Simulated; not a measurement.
# Be4B2, PBE: a self-consistent calculation at fixed positions

Program: an electronic-structure code (development build), plane waves with its own PAW datasets. The cell is disordered. It was generated, and needn't be a real material.

## Input

Lengths are in Å, energies in eV and positions fractional. Keys for the starting density, mixing and convergence are left out.

```yaml
crystal:
  lattice:
    - [3.887677, -0.185755, 0.375006]
    - [-0.206939, 3.699456, 0.030005]
    - [-0.161034, 0.301946, 3.969335]
  atoms:
    - { symbol: Be, position: [0.366758, 0.506275, 0.671197] }
    - { symbol: Be, position: [0.860724, 0.501203, 0.370373] }
    - { symbol: Be, position: [0.802349, 0.258578, 0.893043] }
    - { symbol: Be, position: [0.259612, 0.966234, 0.961451] }
    - { symbol: B, position: [0.096013, 0.017605, 0.467576] }
    - { symbol: B, position: [0.597928, 0.971356, 0.354989] }
kpoints:
  mp_grid: { grid: [5, 5, 5], shift: [0.0, 0.5, 0.0] }
magnetization:
  spin_polarized: false
scf:
  occupations: { method: fermi_dirac }
  lower_state_search: "off"
hamiltonian:
  pseudopotentials: { kind: paw }
  xc: pbe
basis:
  ecutwfc: 420
```

## Result

- Free energy: -679.2815 eV per cell, -113.2136 eV per atom (its zero depends on the PAW datasets)
- Energy extrapolated to zero smearing: -679.2539 eV per cell
- Valence electrons: 14
- k-points at the start of the run: 63
- Spin: not polarised

Electrons near each atom are the smooth valence density's integral over a sphere (radii in Å: Be 1.31, B 1.15). The spheres may overlap, only waves up to 11 Å⁻¹ are summed, and the values aren't ionic charges.

| Atom | Electrons |
|---|---|
| Be 1 | 2.07 |
| Be 2 | 2.22 |
| Be 3 | 2.04 |
| Be 4 | 2.10 |
| B 5 | 2.75 |
| B 6 | 2.70 |

Long-wave Fourier components of the smooth valence density, as its integral over the cell times exp(-iG·r), in electrons:

| h k l | d, Å | Re | Im |
|---|---|---|---|
| 0 0 1 | 3.962 | -2.40 | -0.87 |
| 1 0 0 | 3.882 | 0.18 | 0.01 |
| 0 1 0 | 3.670 | 2.46 | -0.55 |
| 1 0 1 | 2.862 | 0.43 | 0.24 |
| 0 1 1 | 2.825 | -0.51 | -1.51 |
| 1 -1 0 | 2.822 | -0.28 | -0.09 |
| 1 0 -1 | 2.692 | -1.13 | -0.19 |
| 0 1 -1 | 2.577 | -1.13 | 0.74 |
| 1 1 0 | 2.535 | 0.19 | -0.69 |
| 1 -1 -1 | 2.328 | -0.72 | -0.46 |
| 1 -1 1 | 2.271 | -0.29 | 0.33 |
| 1 1 1 | 2.243 | 0.01 | 0.85 |
| 1 1 -1 | 2.042 | -0.14 | -0.16 |
| 0 0 2 | 1.981 | 0.25 | 0.60 |

This state isn't known to be the ground state.
